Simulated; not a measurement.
# SrFeO2, r2SCAN: a self-consistent calculation at fixed positions

Program: an electronic-structure code (development build), plane waves with its own PAW datasets. The cell is strained, with displaced atoms. It was generated, and needn't be a real material.

## Input

Lengths are in Å, energies in eV and positions fractional. Keys for the starting density, mixing and convergence are left out.

```yaml
crystal:
  lattice:
    - [4.000749, 0.110362, -0.132905]
    - [0.110362, 3.996277, 0.123046]
    - [-0.115713, 0.10713, 3.478231]
  atoms:
    - { symbol: Sr, position: [0.518951, 0.489943, 0.479233] }
    - { symbol: Fe, position: [0.940622, 0.0161, 0.055319] }
    - { symbol: O, position: [0.514335, 0.03206, 0.964205] }
    - { symbol: O, position: [0.998458, 0.512032, 0.011125] }
kpoints:
  mp_grid: { grid: [5, 5, 5], shift: [0.0, 0.5, 0.5] }
magnetization:
  spin_polarized: false
scf:
  occupations: { method: fermi_dirac }
  lower_state_search: "off"
hamiltonian:
  pseudopotentials: { kind: paw }
  xc: r2scan
basis:
  ecutwfc: 500
```

## Result

- Free energy: -9179.0997 eV per cell, -2294.7749 eV per atom (its zero depends on the PAW datasets)
- Energy extrapolated to zero smearing: -9178.9870 eV per cell
- Valence electrons: 38
- k-points at the start of the run: 63
- Spin: not polarised

Electrons near each atom are the smooth valence density's integral over a sphere (radii in Å: Sr 1.40, Fe 1.40, O 0.95). The spheres may overlap, only waves up to 11 Å⁻¹ are summed, and the values aren't ionic charges.

| Atom | Electrons |
|---|---|
| Sr 1 | 8.14 |
| Fe 2 | 16.23 |
| O 3 | 5.75 |
| O 4 | 5.66 |

Long-wave Fourier components of the smooth valence density, as the integral over the cell of the density times exp(-iG·r), in electrons:

| h k l | d, Å | Re | Im |
|---|---|---|---|
| 1 0 0 | 3.989 | 5.98 | 6.01 |
| 0 1 0 | 3.986 | 6.60 | -2.35 |
| 0 0 1 | 3.467 | 15.7 | -4.11 |
| 1 1 0 | 2.905 | 6.63 | 4.38 |
| 1 -1 0 | 2.741 | 5.26 | 3.41 |
| 1 0 -1 | 2.711 | 12.1 | 7.68 |
| 0 1 1 | 2.703 | 13.6 | -3.13 |
| 0 1 -1 | 2.536 | 13.2 | 0.61 |
| 1 0 1 | 2.532 | 13.9 | -0.46 |
| 1 -1 -1 | 2.253 | -3.53 | 7.67 |
| 1 1 -1 | 2.231 | -1.89 | 7.68 |
| 1 1 1 | 2.223 | -0.57 | -0.19 |
| 1 -1 1 | 2.060 | 0.01 | 0.17 |
| 2 0 0 | 1.994 | 14.4 | 4.75 |

This state isn't known to be the ground state. Spin polarisation was switched off, and a magnetic state may lie much lower.
